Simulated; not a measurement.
# Sb4, a composed functional: a self-consistent calculation at fixed positions

Program: an electronic-structure code (development build), plane waves with its own PAW datasets. The cell is strained, with displaced atoms. It was generated, and needn't be a real material.

## Input

Lengths are in Å, energies in eV and positions fractional. Keys for the starting density, mixing and convergence are left out.

```yaml
crystal:
  lattice:
    - [4.243123, 2.48046, -3.748866]
    - [-2.175896, 3.79682, -0.011939]
    - [2.123644, 1.223452, 3.740121]
  atoms:
    - { symbol: Sb, position: [0.283162, 0.520777, 0.939085] }
    - { symbol: Sb, position: [0.735731, 0.029581, 0.483607] }
    - { symbol: Sb, position: [0.256872, 0.960474, 0.533894] }
    - { symbol: Sb, position: [0.746103, 0.496187, 0.012705] }
kpoints:
  mp_grid: { grid: [3, 4, 4], shift: [0.0, 0.0, 0.0] }
magnetization:
  spin_polarized: false
scf:
  occupations: { method: tetrahedron }
  lower_state_search: "off"
hamiltonian:
  pseudopotentials: { kind: paw }
  xc: { exchange: r2scan, correlation: pbe }
basis:
  ecutwfc: 500
```

## Result

- Free energy: -25994.4143 eV per cell, -6498.6036 eV per atom (its zero depends on the PAW datasets)
- Valence electrons: 60
- k-points at the start of the run: 26
- Spin: not polarised

Electrons near each atom are the smooth valence density's integral over a sphere (radii in Å: Sb 1.40). The spheres may overlap, only waves up to 11 Å⁻¹ are summed, and the values aren't ionic charges.

| Atom | Electrons |
|---|---|
| Sb 1 | 13.11 |
| Sb 2 | 12.99 |
| Sb 3 | 13.09 |
| Sb 4 | 13.01 |

Long-wave Fourier components of the smooth valence density, as its integral over the cell times exp(-iG·r), in electrons:

| h k l | d, Å | Re | Im |
|---|---|---|---|
| 1 0 0 | 6.165 | -4.67 | 0.23 |
| 0 0 1 | 4.460 | -0.54 | 4.55 |
| 0 1 0 | 4.376 | -0.44 | 1.88 |
| 1 0 -1 | 3.743 | -8.74 | 1.56 |
| 1 1 0 | 3.583 | 6.87 | -0.40 |
| 1 -1 0 | 3.554 | -4.81 | 0.02 |
| 1 0 1 | 3.497 | 6.67 | -0.02 |
| 0 1 -1 | 3.124 | -34.1 | 2.08 |
| 0 1 1 | 3.123 | -36.2 | -1.34 |
| 2 0 0 | 3.083 | -35.2 | 2.39 |
| 1 1 -1 | 2.852 | 1.57 | -2.57 |
| 1 -1 -1 | 2.837 | 6.54 | -0.71 |
| 1 1 1 | 2.738 | -0.47 | 0.05 |
| 1 -1 1 | 2.726 | 3.84 | -0.76 |

This state isn't known to be the ground state.
